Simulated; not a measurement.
# LiAlAg2Rb2Na2S2, r2SCAN: a self-consistent calculation at fixed positions

Program: an electronic-structure code (development build), plane waves with its own PAW datasets. The cell is a stack of two films. It was generated, and needn't be a real material.

## Input

Lengths are in Å, energies in eV and positions fractional. Keys for the starting density, mixing and convergence are left out.

```yaml
crystal:
  lattice:
    - [4.568334, -0.071055, 0.082362]
    - [-0.071055, 4.656007, 0.055609]
    - [0.207024, 0.139779, 12.015706]
  atoms:
    - { symbol: Li, position: [0.591031, 0.954592, 0.060742] }
    - { symbol: Al, position: [0.063019, 0.466946, 0.069674] }
    - { symbol: Ag, position: [0.593058, 0.451556, 0.204376] }
    - { symbol: Ag, position: [0.04351, 0.920121, 0.189654] }
    - { symbol: Rb, position: [0.837816, 0.939614, 0.406991] }
    - { symbol: Rb, position: [0.37835, 0.414469, 0.868135] }
    - { symbol: Na, position: [0.8833, 0.457563, 0.656965] }
    - { symbol: Na, position: [0.352854, 0.915802, 0.642894] }
    - { symbol: S, position: [0.817877, 0.967688, 0.770862] }
    - { symbol: S, position: [0.418208, 0.420639, 0.512565] }
kpoints:
  mp_grid: { grid: [4, 4, 2], shift: [0.5, 0.5, 0.5] }
magnetization:
  spin_polarized: false
scf:
  occupations: { method: fermi_dirac }
  lower_state_search: "off"
hamiltonian:
  pseudopotentials: { kind: paw }
  xc: r2scan
basis:
  ecutwfc: 500
```

## Result

- Free energy: -27302.2683 eV per cell, -2730.2268 eV per atom (its zero depends on the PAW datasets)
- Energy extrapolated to zero smearing: -27302.2259 eV per cell
- Valence electrons: 92
- k-points at the start of the run: 16
- Spin: not polarised

Electrons near each atom are the smooth valence density's integral over a sphere (radii in Å: Li 1.40, Al 1.40, Ag 1.40, Rb 1.40, Na 1.40, S 1.32). The spheres may overlap, only waves up to 11 Å⁻¹ are summed, and the values aren't ionic charges.

| Atom | Electrons |
|---|---|
| Li 1 | 2.50 |
| Al 2 | 1.92 |
| Ag 3 | 17.98 |
| Ag 4 | 18.08 |
| Rb 5 | 7.51 |
| Rb 6 | 7.52 |
| Na 7 | 8.37 |
| Na 8 | 8.36 |
| S 9 | 5.30 |
| S 10 | 5.25 |

Long-wave Fourier components of the smooth valence density, as its integral over the cell times exp(-iG·r), in electrons:

| h k l | d, Å | Re | Im |
|---|---|---|---|
| 0 0 1 | 12.007 | 0.46 | -15.2 |
| 0 0 2 | 6.004 | -26.2 | -25.4 |
| 0 1 0 | 4.653 | -0.45 | 2.90 |
| 1 0 0 | 4.565 | -0.61 | 7.01 |
| 0 1 1 | 4.375 | 1.89 | -3.69 |
| 1 0 1 | 4.318 | 6.69 | -5.44 |
| 0 1 -1 | 4.304 | -6.12 | 1.31 |
| 1 0 -1 | 4.217 | -7.43 | 1.69 |
| 0 0 3 | 4.002 | -18.9 | 12.5 |
| 0 1 2 | 3.722 | 4.82 | -2.79 |
| 1 0 2 | 3.698 | -5.62 | -10.4 |
| 0 1 -2 | 3.635 | -4.74 | -2.53 |
| 1 0 -2 | 3.572 | -4.21 | -3.41 |
| 1 -1 0 | 3.311 | 17.1 | -17.4 |

This state isn't known to be the ground state.
